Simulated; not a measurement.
# ZnPbCa2, a composed functional: a self-consistent calculation at fixed positions

Program: an electronic-structure code (development build), plane waves with its own PAW datasets. The cell is a known structure type with other elements put in, then strained and with its atoms displaced. It was generated, and needn't be a real material.

## Input

Lengths are in Å, energies in eV and positions fractional. Keys for the starting density, mixing and convergence are left out.

```yaml
crystal:
  lattice:
    - [-0.003825, 3.786472, 3.813291]
    - [3.812159, -0.015269, 3.824736]
    - [3.810236, 3.795994, -0.013346]
  atoms:
    - { symbol: Zn, position: [0.960137, 0.028275, 0.951043] }
    - { symbol: Pb, position: [0.45521, 0.510692, 0.496047] }
    - { symbol: Ca, position: [0.282868, 0.285443, 0.235963] }
    - { symbol: Ca, position: [0.743762, 0.753465, 0.795354] }
kpoints:
  mp_grid: { grid: [4, 4, 4], shift: [0.5, 0.0, 0.0] }
magnetization:
  spin_polarized: false
scf:
  occupations: { method: fermi_dirac, width: 0.0821 }
  lower_state_search: "off"
hamiltonian:
  pseudopotentials: { kind: paw }
  xc: { exchange: r2scan, correlation: pbe }
basis:
  ecutwfc: 500
```

## Result

- Free energy: -18888.7520 eV per cell, -4722.1880 eV per atom (its zero depends on the PAW datasets)
- Energy extrapolated to zero smearing: -18888.7446 eV per cell
- Valence electrons: 46
- k-points at the start of the run: 32
- Spin: not polarised

Electrons near each atom are the smooth valence density's integral over a sphere (radii in Å: Zn 1.40, Pb 1.40, Ca 1.40). The spheres may overlap, only waves up to 11 Å⁻¹ are summed, and the values aren't ionic charges.

| Atom | Electrons |
|---|---|
| Zn 1 | 11.04 |
| Pb 2 | 12.18 |
| Ca 3 | 8.43 |
| Ca 4 | 8.41 |

Long-wave Fourier components of the smooth valence density, as its integral over the cell times exp(-iG·r), in electrons:

| h k l | d, Å | Re | Im |
|---|---|---|---|
| 0 1 0 | 4.413 | -1.91 | -0.89 |
| 0 0 1 | 4.410 | 1.90 | 2.50 |
| 1 0 0 | 4.396 | -2.01 | -0.22 |
| 1 1 1 | 4.390 | -0.23 | 1.13 |
| 1 1 0 | 3.826 | 6.02 | 5.40 |
| 0 1 1 | 3.813 | 5.93 | 3.73 |
| 1 0 1 | 3.799 | 3.99 | 10.3 |
| 0 1 -1 | 2.704 | 23.4 | -4.54 |
| 1 0 -1 | 2.701 | 23.9 | 1.39 |
| 1 2 1 | 2.700 | 23.4 | -1.38 |
| 1 -1 0 | 2.693 | 23.5 | 5.94 |
| 1 1 2 | 2.689 | 21.6 | 2.86 |
| 2 1 1 | 2.687 | 21.3 | 4.18 |
| 1 2 0 | 2.309 | 4.49 | -2.39 |

This state isn't known to be the ground state.
